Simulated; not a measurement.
# Eu2Se2In8, PBE: a self-consistent calculation at fixed positions

Program: an electronic-structure code (development build), plane waves with its own PAW datasets. The cell is a known structure type with other elements put in, then strained and with its atoms displaced. It was generated, and needn't be a real material.

## Input

Lengths are in Å, energies in eV and positions fractional. Keys for the starting density, mixing and convergence are left out.

```yaml
crystal:
  lattice:
    - [4.692164, 9.0e-05, -0.000315]
    - [2.345913, -8.761942, 0.00134]
    - [0.000505, 0.001283, -7.505639]
  atoms:
    - { symbol: Eu, position: [0.386796, 0.254504, 0.741784] }
    - { symbol: Eu, position: [0.621068, 0.746299, 0.264274] }
    - { symbol: Se, position: [0.715092, 0.553286, 0.75387] }
    - { symbol: Se, position: [0.291989, 0.436347, 0.25063] }
    - { symbol: In, position: [0.195434, 0.638038, 0.964434] }
    - { symbol: In, position: [0.805525, 0.364929, 0.466853] }
    - { symbol: In, position: [0.823824, 0.369175, 0.043691] }
    - { symbol: In, position: [0.182984, 0.637813, 0.538494] }
    - { symbol: In, position: [0.563119, 0.877018, 0.751304] }
    - { symbol: In, position: [0.442851, 0.131493, 0.248345] }
    - { symbol: In, position: [0.007429, 0.994786, 0.000714] }
    - { symbol: In, position: [0.998757, 0.99692, 0.504837] }
kpoints:
  mp_grid: { grid: [4, 2, 3], shift: [0.0, 0.5, 0.0] }
magnetization:
  spin_polarized: false
scf:
  occupations: { method: fermi_dirac }
  lower_state_search: "off"
hamiltonian:
  pseudopotentials: { kind: paw }
  xc: pbe
basis:
  ecutwfc: 420
```

## Result

- Free energy: -73241.6427 eV per cell, -6103.4702 eV per atom (its zero depends on the PAW datasets)
- Energy extrapolated to zero smearing: -73240.7095 eV per cell
- Valence electrons: 170
- k-points at the start of the run: 12
- Spin: not polarised

Electrons near each atom are the smooth valence density's integral over a sphere (radii in Å: Eu 1.40, Se 1.40, In 1.40). The spheres may overlap, only waves up to 11 Å⁻¹ are summed, and the values aren't ionic charges.

| Atom | Electrons |
|---|---|
| Eu 1 | 14.73 |
| Eu 2 | 14.73 |
| Se 3 | 15.05 |
| Se 4 | 15.06 |
| In 5 | 11.49 |
| In 6 | 11.53 |
| In 7 | 11.51 |
| In 8 | 11.50 |
| In 9 | 11.43 |
| In 10 | 11.44 |
| In 11 | 11.39 |
| In 12 | 11.40 |

Long-wave Fourier components of the smooth valence density, as its integral over the cell times exp(-iG·r), in electrons:

| h k l | d, Å | Re | Im |
|---|---|---|---|
| 0 1 0 | 8.762 | -19.9 | -0.24 |
| 0 0 1 | 7.506 | -1.76 | 0.15 |
| 0 1 -1 | 5.701 | 5.31 | -0.46 |
| 0 1 1 | 5.699 | -5.70 | 0.64 |
| 1 0 0 | 4.532 | -8.46 | 0.37 |
| 1 1 0 | 4.532 | -0.55 | 0.91 |
| 0 2 0 | 4.381 | 8.34 | 2.59 |
| 1 0 1 | 3.880 | -6.26 | -1.01 |
| 1 1 1 | 3.880 | 7.24 | -0.31 |
| 1 1 -1 | 3.880 | -6.55 | -1.89 |
| 1 0 -1 | 3.880 | 8.76 | -1.63 |
| 0 2 -1 | 3.784 | -3.43 | -2.10 |
| 0 2 1 | 3.783 | 7.97 | 1.87 |
| 0 0 2 | 3.753 | -15.2 | -0.46 |

This state isn't known to be the ground state.
